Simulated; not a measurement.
# Li4C8, PBE: a self-consistent calculation at fixed positions

Program: an electronic-structure code (development build), plane waves with its own PAW datasets. The cell is a known structure type with other elements put in, then strained and with its atoms displaced. It was generated, and needn't be a real material.

## Input

Lengths are in Å, energies in eV and positions fractional. Keys for the starting density, mixing and convergence are left out.

```yaml
crystal:
  lattice:
    - [4.104111, 2.454353, -0.021995]
    - [4.089487, -2.429792, 0.004543]
    - [2.546648, 0.037609, -5.600689]
  atoms:
    - { symbol: Li, position: [0.611224, 0.759449, 0.171577] }
    - { symbol: Li, position: [0.239999, 0.364802, 0.336175] }
    - { symbol: Li, position: [0.351471, 0.273474, 0.823519] }
    - { symbol: Li, position: [0.752411, 0.631179, 0.677079] }
    - { symbol: C, position: [0.08244, 0.928397, 0.742421] }
    - { symbol: C, position: [0.92853, 0.059155, 0.249857] }
    - { symbol: C, position: [0.337203, 0.67254, 0.759455] }
    - { symbol: C, position: [0.67823, 0.305477, 0.251055] }
    - { symbol: C, position: [0.091086, 0.212967, 0.685917] }
    - { symbol: C, position: [0.775365, 0.926582, 0.816271] }
    - { symbol: C, position: [0.91181, 0.796515, 0.314895] }
    - { symbol: C, position: [0.197671, 0.09007, 0.184007] }
kpoints:
  mp_grid: { grid: [5, 5, 3], shift: [0.5, 0.5, 0.0] }
magnetization:
  spin_polarized: false
scf:
  occupations: { method: fermi_dirac }
  lower_state_search: "off"
hamiltonian:
  pseudopotentials: { kind: paw }
  xc: pbe
basis:
  ecutwfc: 420
```

## Result

- Free energy: -2802.6722 eV per cell, -233.5560 eV per atom (its zero depends on the PAW datasets)
- Energy extrapolated to zero smearing: -2802.5538 eV per cell
- Valence electrons: 44
- k-points at the start of the run: 38
- Spin: not polarised

Electrons near each atom are the smooth valence density's integral over a sphere (radii in Å: Li 1.40, C 1.06). The spheres may overlap, only waves up to 11 Å⁻¹ are summed, and the values aren't ionic charges.

| Atom | Electrons |
|---|---|
| Li 1 | 3.88 |
| Li 2 | 4.02 |
| Li 3 | 4.15 |
| Li 4 | 4.13 |
| C 5 | 5.46 |
| C 6 | 5.99 |
| C 7 | 4.17 |
| C 8 | 4.22 |
| C 9 | 4.11 |
| C 10 | 3.90 |
| C 11 | 4.30 |
| C 12 | 4.16 |

Long-wave Fourier components of the smooth valence density, as its integral over the cell times exp(-iG·r), in electrons:

| h k l | d, Å | Re | Im |
|---|---|---|---|
| 0 0 1 | 5.595 | 0.00 | 0.13 |
| 1 0 0 | 4.087 | 5.76 | -0.33 |
| 0 1 0 | 4.083 | 6.29 | -0.32 |
| 1 1 1 | 3.950 | 0.85 | -0.54 |
| 1 0 1 | 3.751 | 1.14 | -0.61 |
| 1 1 0 | 3.726 | 1.42 | 0.00 |
| 0 1 1 | 3.707 | -1.18 | -0.79 |
| 0 1 -1 | 3.000 | 5.37 | 1.03 |
| 1 0 -1 | 2.981 | -6.10 | 0.50 |
| 1 1 2 | 2.886 | -14.6 | 0.01 |
| 0 0 2 | 2.797 | -18.7 | 0.20 |
| 1 1 -1 | 2.636 | -0.16 | 0.14 |
| 1 0 2 | 2.615 | -2.51 | -0.20 |
| 0 1 2 | 2.587 | -2.82 | -0.44 |

This state isn't known to be the ground state.
